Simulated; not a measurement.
# Fe2O2, PBE +U: a self-consistent calculation at fixed positions

Program: an electronic-structure code (development build), plane waves with its own PAW datasets. The cell is a known structure type with other elements put in, at an estimated volume. It was generated, and needn't be a real material.

## Input

Lengths are in Å, energies in eV and positions fractional. Keys for the starting density, mixing and convergence are left out.

```yaml
crystal:
  lattice:
    - [4.38948787, 2.19474393, 2.19474393]
    - [2.19474393, 4.38948787, 2.19474393]
    - [2.19474393, 2.19474393, 4.38948787]
  symmetry: { detect: false, time_reversal: true }
  atoms:
    - { symbol: Fe, position: [0.0, 0.0, 0.0], spin: 4.0 }
    - { symbol: Fe, position: [0.5, 0.5, 0.5], spin: -4.0 }
    - { symbol: O, position: [0.25, 0.25, 0.25] }
    - { symbol: O, position: [0.75, 0.75, 0.75] }
kpoints:
  mp_grid: { grid: [7, 7, 7], shift: [0.5, 0.5, 0.5] }
magnetization:
  spin_polarized: true
scf:
  occupations: { method: fermi_dirac, width: 0.0541 }
  lower_state_search: "off"
hamiltonian:
  pseudopotentials: { kind: paw }
  xc: pbe
  hubbard:
    projectors: all-electron-ortho-atomic
    sites: [{ l: d, u_eff: 4.18, site: 0 }, { l: d, u_eff: 4.18, site: 1 }]
basis:
  ecutwfc: 420
```

## Result

- Free energy: -10092.0615 eV per cell, -2523.0154 eV per atom (its zero depends on the PAW datasets)
- Energy extrapolated to zero smearing: -10092.0615 eV per cell
- Valence electrons: 44
- k-points at the start of the run: 172
- Spin: collinear
- Total spin moment of the cell: about 0.0 μB

Electrons near each atom are the smooth valence density's integral over a sphere (radii in Å: Fe 1.40, O 0.95). The spheres may overlap, only waves up to 11 Å⁻¹ are summed, and the values aren't ionic charges. The spin moments are the program's own, from other spheres that don't overlap.

| Atom | Electrons | Spin moment, μB |
|---|---|---|
| Fe 1 | 15.34 | 3.46 |
| Fe 2 | 15.34 | -3.46 |
| O 3 | 5.69 | 0.00 |
| O 4 | 5.69 | 0.00 |

Long-wave Fourier components of the smooth valence density, as its integral over the cell times exp(-iG·r), in electrons:

| h k l | d, Å | Re | Im |
|---|---|---|---|
| 0 1 1 | 2.534 | 12.5 | 0.00 |
| 1 0 1 | 2.534 | 12.4 | 0.00 |
| 1 1 0 | 2.534 | 12.5 | 0.00 |
| 2 2 2 | 2.534 | 12.6 | 0.00 |
| 1 2 1 | 2.195 | 25.2 | 0.00 |
| 1 1 2 | 2.195 | 25.1 | 0.00 |
| 2 1 1 | 2.195 | 25.1 | 0.00 |
| 1 2 2 | 2.014 | 0.20 | 0.00 |
| 2 2 1 | 2.014 | -0.20 | 0.00 |
| 3 2 2 | 1.690 | -0.26 | 0.00 |
| 2 2 3 | 1.690 | 0.26 | 0.00 |
| 0 1 -1 | 1.552 | 16.3 | 0.00 |
| 1 -1 0 | 1.552 | 16.3 | 0.00 |
| 1 0 -1 | 1.552 | 16.5 | 0.00 |

This state isn't known to be the ground state.
